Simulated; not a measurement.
# YSe2As2, r2SCAN: a self-consistent calculation at fixed positions

Program: an electronic-structure code (development build), plane waves with its own PAW datasets. The cell is a known structure type with other elements put in, then strained and with its atoms displaced. It was generated, and needn't be a real material.

## Input

Lengths are in Å, energies in eV and positions fractional. Keys for the starting density, mixing and convergence are left out.

```yaml
crystal:
  lattice:
    - [4.028497, 0.03271, 0.0241]
    - [-1.98592, 3.403666, 0.098281]
    - [-1.949497, 1.416027, 9.062014]
  atoms:
    - { symbol: "Y", position: [0.983312, 0.004699, 0.006351] }
    - { symbol: Se, position: [0.243941, 0.809822, 0.627165] }
    - { symbol: Se, position: [0.792869, 0.233568, 0.368182] }
    - { symbol: As, position: [0.440702, 0.611008, 0.214832] }
    - { symbol: As, position: [0.604488, 0.421572, 0.776282] }
kpoints:
  mp_grid: { grid: [5, 5, 2], shift: [0.5, 0.0, 0.0] }
magnetization:
  spin_polarized: false
scf:
  occupations: { method: fermi_dirac }
  lower_state_search: "off"
hamiltonian:
  pseudopotentials: { kind: paw }
  xc: r2scan
basis:
  ecutwfc: 500
```

## Result

- Free energy: -24544.7799 eV per cell, -4908.9560 eV per atom (its zero depends on the PAW datasets)
- Energy extrapolated to zero smearing: -24544.6894 eV per cell
- Valence electrons: 73
- k-points at the start of the run: 26
- Spin: not polarised

Electrons near each atom are the smooth valence density's integral over a sphere (radii in Å: Y 1.40, Se 1.40, As 1.40). The spheres may overlap, only waves up to 11 Å⁻¹ are summed, and the values aren't ionic charges.

| Atom | Electrons |
|---|---|
| Y 1 | 8.81 |
| Se 2 | 14.78 |
| Se 3 | 14.78 |
| As 4 | 14.05 |
| As 5 | 13.96 |

Long-wave Fourier components of the smooth valence density, as its integral over the cell times exp(-iG·r), in electrons:

| h k l | d, Å | Re | Im |
|---|---|---|---|
| 0 0 1 | 9.023 | -5.60 | -0.56 |
| 0 0 2 | 4.511 | -16.8 | -1.92 |
| 1 0 0 | 3.484 | -9.33 | 2.94 |
| 1 -1 -1 | 3.428 | -2.98 | 2.30 |
| 0 1 1 | 3.362 | -5.73 | 1.42 |
| 0 1 0 | 3.361 | -6.44 | 0.91 |
| 1 0 -1 | 3.348 | -6.51 | 2.16 |
| 1 -1 0 | 3.321 | -6.05 | -0.01 |
| 1 0 1 | 3.160 | 5.63 | 0.54 |
| 1 -1 -2 | 3.099 | -0.52 | 2.57 |
| 0 0 3 | 3.008 | 10.6 | -0.84 |
| 0 1 2 | 2.976 | 45.0 | -3.67 |
| 0 1 -1 | 2.972 | 2.61 | 0.14 |
| 1 0 -2 | 2.880 | 44.2 | -5.89 |

This state isn't known to be the ground state.
